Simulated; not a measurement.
# Sn8Ta4, r2SCAN: a self-consistent calculation at fixed positions

Program: an electronic-structure code (development build), plane waves with its own PAW datasets. The cell is a known structure type with other elements put in, then strained and with its atoms displaced. It was generated, and needn't be a real material.

## Input

Lengths are in Å, energies in eV and positions fractional. Keys for the starting density, mixing and convergence are left out.

```yaml
crystal:
  lattice:
    - [-0.164379, 5.578042, 0.032522]
    - [0.248304, -2.73377, 9.932611]
    - [4.699238, 2.644773, 0.102064]
  atoms:
    - { symbol: Sn, position: [0.853142, 0.997238, 0.276781] }
    - { symbol: Sn, position: [0.120178, 0.017373, 0.669101] }
    - { symbol: Sn, position: [0.437686, 0.521707, 0.13052] }
    - { symbol: Sn, position: [0.107466, 0.509635, 0.845111] }
    - { symbol: Ta, position: [0.096394, 0.266112, 0.029408] }
    - { symbol: Ta, position: [0.924791, 0.742428, 0.996653] }
    - { symbol: Ta, position: [0.210897, 0.250565, 0.469842] }
    - { symbol: Ta, position: [0.379187, 0.756276, 0.521719] }
    - { symbol: Sn, position: [0.38366, 0.827067, 0.025427] }
    - { symbol: Sn, position: [0.671946, 0.156899, 0.958156] }
    - { symbol: Sn, position: [0.814942, 0.66322, 0.473392] }
    - { symbol: Sn, position: [0.642378, 0.339908, 0.551453] }
kpoints:
  mp_grid: { grid: [4, 2, 4], shift: [0.0, 0.5, 0.0] }
magnetization:
  spin_polarized: false
scf:
  occupations: { method: fermi_dirac }
  lower_state_search: "off"
hamiltonian:
  pseudopotentials: { kind: paw }
  xc: r2scan
basis:
  ecutwfc: 500
```

## Result

- Free energy: -88081.0494 eV per cell, -7340.0875 eV per atom (its zero depends on the PAW datasets)
- Energy extrapolated to zero smearing: -88080.9464 eV per cell
- Valence electrons: 164
- k-points at the start of the run: 16
- Spin: not polarised

Electrons near each atom are the smooth valence density's integral over a sphere (radii in Å: Sn 1.40, Ta 1.40). The spheres may overlap, only waves up to 11 Å⁻¹ are summed, and the values aren't ionic charges.

| Atom | Electrons |
|---|---|
| Sn 1 | 12.34 |
| Sn 2 | 12.42 |
| Sn 3 | 12.32 |
| Sn 4 | 12.42 |
| Ta 5 | 11.39 |
| Ta 6 | 11.53 |
| Ta 7 | 11.37 |
| Ta 8 | 11.33 |
| Sn 9 | 12.48 |
| Sn 10 | 12.45 |
| Sn 11 | 12.47 |
| Sn 12 | 12.41 |

Long-wave Fourier components of the smooth valence density, as its integral over the cell times exp(-iG·r), in electrons:

| h k l | d, Å | Re | Im |
|---|---|---|---|
| 0 1 0 | 9.944 | -1.79 | 2.25 |
| 0 2 0 | 4.972 | -16.3 | -5.37 |
| 1 -1 0 | 4.803 | 8.77 | 8.22 |
| 1 0 0 | 4.788 | 9.19 | -6.12 |
| 0 0 1 | 4.773 | 6.78 | 0.51 |
| 1 0 1 | 4.594 | 14.1 | 3.62 |
| 1 -1 1 | 4.537 | -4.80 | 2.65 |
| 0 1 1 | 4.363 | 4.50 | 0.03 |
| 0 1 -1 | 4.245 | -5.23 | 4.44 |
| 1 -2 0 | 3.975 | -4.73 | 10.0 |
| 1 1 0 | 3.949 | 9.20 | 0.91 |
| 1 1 1 | 3.881 | 4.04 | 11.9 |
| 1 -2 1 | 3.779 | -15.4 | 0.36 |
| 0 2 1 | 3.505 | 5.45 | -1.01 |

This state isn't known to be the ground state.
